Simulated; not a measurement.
# Tb4Bi2, PBE: a self-consistent calculation at fixed positions

Program: an electronic-structure code (development build), plane waves with its own PAW datasets. The cell is a known structure type with other elements put in, at an estimated volume. It was generated, and needn't be a real material.

## Input

Lengths are in Å, energies in eV and positions fractional. Keys for the starting density, mixing and convergence are left out.

```yaml
crystal:
  lattice:
    - [5.412626, 0.0, 0.0]
    - [-2.706313, 4.687475, 0.0]
    - [0.0, 0.0, 6.753423]
  atoms:
    - { symbol: Tb, position: [0.0, 0.0, 0.0] }
    - { symbol: Tb, position: [0.0, 0.0, 0.5] }
    - { symbol: Bi, position: [0.3333, 0.6667, 0.25] }
    - { symbol: Bi, position: [0.6666, 0.3333, 0.75] }
    - { symbol: Tb, position: [0.3333, 0.6667, 0.75] }
    - { symbol: Tb, position: [0.6666, 0.3333, 0.25] }
kpoints:
  mp_grid: { grid: [4, 4, 3], shift: [0.0, 0.0, 0.0] }
magnetization:
  spin_polarized: false
scf:
  occupations: { method: fermi_dirac, width: 0.0149 }
  lower_state_search: "off"
hamiltonian:
  pseudopotentials: { kind: paw }
  xc: pbe
basis:
  ecutwfc: 420
```

## Result

- Free energy: -64550.2123 eV per cell, -10758.3687 eV per atom (its zero depends on the PAW datasets)
- Energy extrapolated to zero smearing: -64550.1700 eV per cell
- Valence electrons: 106
- k-points at the start of the run: 14
- Spin: not polarised

Electrons near each atom are the smooth valence density's integral over a sphere (radii in Å: Tb 1.40, Bi 1.40). The spheres may overlap, only waves up to 11 Å⁻¹ are summed, and the values aren't ionic charges.

| Atom | Electrons |
|---|---|
| Tb 1 | 16.93 |
| Tb 2 | 16.93 |
| Bi 3 | 13.01 |
| Bi 4 | 13.01 |
| Tb 5 | 16.96 |
| Tb 6 | 16.96 |

Long-wave Fourier components of the smooth valence density, as its integral over the cell times exp(-iG·r), in electrons:

| h k l | d, Å | Re | Im |
|---|---|---|---|
| 0 1 0 | 4.688 | 3.77 | 0.00 |
| 1 0 0 | 4.688 | 3.76 | -0.01 |
| 1 -1 0 | 4.688 | 3.76 | -0.01 |
| 0 1 1 | 3.851 | -6.48 | 0.00 |
| 0 1 -1 | 3.851 | 6.48 | 0.00 |
| 1 0 1 | 3.851 | 6.47 | 0.00 |
| 1 0 -1 | 3.851 | -6.47 | 0.00 |
| 1 -1 1 | 3.851 | -6.47 | 0.00 |
| 1 -1 -1 | 3.851 | 6.47 | 0.00 |
| 0 0 2 | 3.377 | -18.0 | 0.00 |
| 0 1 2 | 2.740 | 39.6 | 0.00 |
| 0 1 -2 | 2.740 | 39.6 | 0.00 |
| 1 0 2 | 2.740 | 39.6 | 0.01 |
| 1 0 -2 | 2.740 | 39.6 | 0.01 |

A later search on this cell and these settings reached a state 11 meV per atom lower, so the state above isn't the ground state.
